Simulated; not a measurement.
# Mg2S4, PBEsol: a self-consistent calculation at fixed positions

Program: an electronic-structure code (development build), plane waves with its own PAW datasets. The cell is a known structure type with other elements put in, at an estimated volume. It was generated, and needn't be a real material.

## Input

Lengths are in Å, energies in eV and positions fractional. Keys for the starting density, mixing and convergence are left out.

```yaml
crystal:
  lattice:
    - [5.404349, 0.0, 0.0]
    - [0.0, 5.404349, 0.0]
    - [0.0, 0.0, 3.567829]
  atoms:
    - { symbol: Mg, position: [0.0, 0.0, 0.0] }
    - { symbol: Mg, position: [0.5, 0.5, 0.5] }
    - { symbol: S, position: [0.303, 0.303, 0.0] }
    - { symbol: S, position: [0.197, 0.803, 0.5] }
    - { symbol: S, position: [0.697, 0.697, 0.0] }
    - { symbol: S, position: [0.803, 0.197, 0.5] }
kpoints:
  mp_grid: { grid: [4, 4, 5], shift: [0.5, 0.5, 0.5] }
magnetization:
  spin_polarized: false
scf:
  occupations: { method: fermi_dirac }
  lower_state_search: "off"
hamiltonian:
  pseudopotentials: { kind: paw }
  xc: pbesol
basis:
  ecutwfc: 420
```

## Result

- Free energy: -7363.9564 eV per cell, -1227.3261 eV per atom (its zero depends on the PAW datasets)
- Energy extrapolated to zero smearing: -7363.8567 eV per cell
- Valence electrons: 44
- k-points at the start of the run: 9
- Spin: not polarised

Electrons near each atom are the smooth valence density's integral over a sphere (radii in Å: Mg 1.40, S 1.32). The spheres may overlap, only waves up to 11 Å⁻¹ are summed, and the values aren't ionic charges.

| Atom | Electrons |
|---|---|
| Mg 1 | 9.85 |
| Mg 2 | 9.85 |
| S 3 | 5.24 |
| S 4 | 5.24 |
| S 5 | 5.24 |
| S 6 | 5.24 |

Long-wave Fourier components of the smooth valence density, as its integral over the cell times exp(-iG·r), in electrons:

| h k l | d, Å | Re | Im |
|---|---|---|---|
| 1 1 0 | 3.821 | 17.2 | 0.00 |
| 1 -1 0 | 3.821 | 17.2 | 0.00 |
| 0 1 1 | 2.978 | 10.9 | 0.00 |
| 0 1 -1 | 2.978 | 10.9 | 0.00 |
| 1 0 1 | 2.978 | 10.9 | 0.00 |
| 1 0 -1 | 2.978 | 10.9 | 0.00 |
| 0 2 0 | 2.702 | 6.90 | 0.00 |
| 2 0 0 | 2.702 | 6.90 | 0.00 |
| 1 1 1 | 2.608 | -6.93 | 0.00 |
| 1 1 -1 | 2.608 | -6.93 | 0.00 |
| 1 -1 1 | 2.608 | 6.93 | 0.00 |
| 1 -1 -1 | 2.608 | 6.93 | 0.00 |
| 1 2 0 | 2.417 | 3.75 | 0.00 |
| 1 -2 0 | 2.417 | -3.75 | 0.00 |

This state isn't known to be the ground state.
